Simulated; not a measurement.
# TeCuHf, a composed functional: a self-consistent calculation at fixed positions

Program: an electronic-structure code (development build), plane waves with its own PAW datasets. The cell is a known structure type with other elements put in, at an estimated volume. It was generated, and needn't be a real material.

## Input

Lengths are in Å, energies in eV and positions fractional. Keys for the starting density, mixing and convergence are left out.

```yaml
crystal:
  lattice:
    - [2.067889, 3.581688, 0.0]
    - [-2.067889, 3.581688, 0.0]
    - [0.0, 0.0, 6.706078]
  atoms:
    - { symbol: Te, position: [0.3333, 0.3334, 0.226] }
    - { symbol: Cu, position: [0.3333, 0.3334, 0.631] }
    - { symbol: Hf, position: [0.0, 0.0, 0.0] }
kpoints:
  mp_grid: { grid: [5, 5, 3], shift: [0.0, 0.0, 0.0] }
magnetization:
  spin_polarized: false
scf:
  occupations: { method: fermi_dirac, width: 0.118 }
  lower_state_search: "off"
hamiltonian:
  pseudopotentials: { kind: paw }
  xc: { exchange: { rpbe: 0.87, b88: 0.13 }, correlation: pbe }
basis:
  ecutwfc: 420
```

## Result

- Free energy: -29356.8414 eV per cell, -9785.6138 eV per atom (its zero depends on the PAW datasets)
- Energy extrapolated to zero smearing: -29356.7788 eV per cell
- Valence electrons: 61
- k-points at the start of the run: 24
- Spin: not polarised

Electrons near each atom are the smooth valence density's integral over a sphere (radii in Å: Te 1.40, Cu 1.40, Hf 1.40). The spheres may overlap, only waves up to 11 Å⁻¹ are summed, and the values aren't ionic charges.

| Atom | Electrons |
|---|---|
| Te 1 | 14.25 |
| Cu 2 | 18.08 |
| Hf 3 | 23.71 |

Long-wave Fourier components of the smooth valence density, as its integral over the cell times exp(-iG·r), in electrons:

| h k l | d, Å | Re | Im |
|---|---|---|---|
| 0 0 1 | 6.706 | 13.5 | -0.83 |
| 0 1 0 | 3.582 | 5.85 | -22.8 |
| 1 1 0 | 3.582 | 5.87 | 22.8 |
| 1 0 0 | 3.582 | 5.87 | -22.8 |
| 0 0 2 | 3.353 | 7.47 | -18.4 |
| 0 1 1 | 3.159 | 23.2 | 6.74 |
| 0 1 -1 | 3.159 | 21.1 | 8.18 |
| 1 1 1 | 3.159 | 21.1 | -8.18 |
| 1 1 -1 | 3.159 | 23.2 | -6.75 |
| 1 0 1 | 3.159 | 23.2 | 6.75 |
| 1 0 -1 | 3.159 | 21.1 | 8.18 |
| 0 1 2 | 2.448 | 5.80 | 14.8 |
| 0 1 -2 | 2.448 | 32.4 | -0.45 |
| 1 0 2 | 2.448 | 5.79 | 14.8 |

This state isn't known to be the ground state.
